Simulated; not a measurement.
# YbSb2, r2SCAN: a self-consistent calculation at fixed positions

Program: an electronic-structure code (development build), plane waves with its own PAW datasets. The cell is a crystal's, with a point defect. It was generated, and needn't be a real material.

## Input

Lengths are in Å, energies in eV and positions fractional. Keys for the starting density, mixing and convergence are left out.

```yaml
crystal:
  lattice:
    - [-3.126732, -0.020719, 3.059477]
    - [3.150002, -0.026798, 3.082747]
    - [-0.00608, 6.185271, -0.047517]
  atoms:
    - { symbol: Yb, position: [0.991217, 0.988603, 0.485867] }
    - { symbol: Sb, position: [0.97309, 0.003429, 0.98782] }
    - { symbol: Sb, position: [0.532577, 0.474467, 0.498979] }
kpoints:
  mp_grid: { grid: [4, 4, 3], shift: [0.0, 0.0, 0.0] }
magnetization:
  spin_polarized: false
scf:
  occupations: { method: fermi_dirac }
  lower_state_search: standard
hamiltonian:
  pseudopotentials: { kind: paw }
  xc: r2scan
basis:
  ecutwfc: 500
```

## Result

- Free energy: -26804.1751 eV per cell, -8934.7250 eV per atom (its zero depends on the PAW datasets)
- Energy extrapolated to zero smearing: -26804.0857 eV per cell
- Valence electrons: 54
- k-points at the start of the run: 26
- Spin: not polarised

Electrons near each atom are the smooth valence density's integral over a sphere (radii in Å: Yb 1.40, Sb 1.40). The spheres may overlap, only waves up to 11 Å⁻¹ are summed, and the values aren't ionic charges.

| Atom | Electrons |
|---|---|
| Yb 1 | 21.99 |
| Sb 2 | 12.90 |
| Sb 3 | 13.08 |

Long-wave Fourier components of the smooth valence density, as its integral over the cell times exp(-iG·r), in electrons:

| h k l | d, Å | Re | Im |
|---|---|---|---|
| 0 0 1 | 6.185 | -21.4 | -0.99 |
| 0 1 0 | 4.406 | 19.6 | -0.68 |
| 1 0 0 | 4.373 | 19.5 | 5.33 |
| 0 1 -1 | 3.610 | 2.08 | 0.89 |
| 1 0 -1 | 3.587 | 1.94 | -0.63 |
| 0 1 1 | 3.568 | 2.26 | -0.62 |
| 1 0 1 | 3.555 | 1.86 | -2.15 |
| 1 -1 0 | 3.138 | 34.4 | -1.78 |
| 0 0 2 | 3.092 | 34.4 | 4.41 |
| 1 1 0 | 3.071 | 34.4 | 3.03 |
| 1 -1 1 | 2.801 | -15.4 | 3.96 |
| 1 -1 -1 | 2.796 | -15.1 | 5.60 |
| 1 1 -1 | 2.767 | -15.5 | 0.41 |
| 1 1 1 | 2.734 | -15.2 | -1.20 |

This state isn't known to be the ground state.
